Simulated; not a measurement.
# V2F4, LDA with spin-orbit coupling: a self-consistent calculation at fixed positions

Program: an electronic-structure code (development build), plane waves with its own PAW datasets. The cell is a known structure type with other elements put in, at an estimated volume. It was generated, and needn't be a real material.

## Input

Lengths are in Å, energies in eV and positions fractional. Keys for the starting density, mixing and convergence are left out.

```yaml
crystal:
  lattice:
    - [4.919776, 0.0, 0.0]
    - [0.0, 4.919776, 0.0]
    - [0.0, 0.0, 3.341397]
  atoms:
    - { symbol: V, position: [0.0, 0.0, 0.0], spin: 2, spin_axis: [1.0, 0.0, 0.0] }
    - { symbol: V, position: [0.5, 0.5, 0.5], spin: 2, spin_axis: [1.0, 0.0, 0.0] }
    - { symbol: F, position: [0.305, 0.305, 0.0] }
    - { symbol: F, position: [0.195, 0.805, 0.5] }
    - { symbol: F, position: [0.695, 0.695, 0.0] }
    - { symbol: F, position: [0.805, 0.195, 0.5] }
kpoints:
  mp_grid: { grid: [4, 4, 5], shift: [0.5, 0.5, 0.5] }
magnetization:
  noncollinear: true
  spin_orbit: true
scf:
  occupations: { method: fermi_dirac, width: 0.0697 }
hamiltonian:
  pseudopotentials: { kind: paw_fr }
  xc: lda
basis:
  ecutwfc: 420
```

## Result

- Free energy: -8898.1994 eV per cell, -1483.0332 eV per atom (its zero depends on the PAW datasets)
- Energy extrapolated to zero smearing: -8898.1969 eV per cell
- Valence electrons: 54
- k-points at the start of the run: 12
- Spin: spinor wavefunctions
- Total spin moment of the cell: about (6.0, 0.0, 0.0) μB

Electrons near each atom are the smooth valence density's integral over a sphere (radii in Å: V 1.40, F 0.96). The spheres may overlap, only waves up to 11 Å⁻¹ are summed, and the values aren't ionic charges. The spin moments are the program's own, under a smooth weight round each atom that overlaps its neighbours', so an atom can show some of a neighbour's spin and they needn't add up to the total.

| Atom | Electrons | Spin moment (x, y, z), μB |
|---|---|---|
| V 1 | 12.03 | 2.43, 0.00, 0.00 |
| V 2 | 12.03 | 2.43, 0.00, 0.00 |
| F 3 | 6.69 | 0.25, 0.00, 0.00 |
| F 4 | 6.69 | 0.25, 0.00, 0.00 |
| F 5 | 6.69 | 0.25, 0.00, 0.00 |
| F 6 | 6.69 | 0.25, 0.00, 0.00 |

Long-wave Fourier components of the smooth valence density, as its integral over the cell times exp(-iG·r), in electrons:

| h k l | d, Å | Re | Im |
|---|---|---|---|
| 1 1 0 | 3.479 | 20.9 | 0.00 |
| 1 -1 0 | 3.479 | 20.9 | 0.00 |
| 0 1 1 | 2.764 | 8.75 | 0.00 |
| 0 1 -1 | 2.764 | 8.75 | 0.00 |
| 1 0 1 | 2.764 | 8.75 | 0.00 |
| 1 0 -1 | 2.764 | 8.75 | 0.00 |
| 0 2 0 | 2.460 | -0.34 | 0.00 |
| 2 0 0 | 2.460 | -0.34 | 0.00 |
| 1 1 1 | 2.410 | -16.7 | 0.00 |
| 1 1 -1 | 2.410 | -16.7 | 0.00 |
| 1 -1 1 | 2.410 | 16.7 | 0.00 |
| 1 -1 -1 | 2.410 | 16.7 | 0.00 |
| 1 2 0 | 2.200 | 10.5 | 0.00 |
| 1 -2 0 | 2.200 | -10.5 | 0.00 |

This state isn't known to be the ground state.
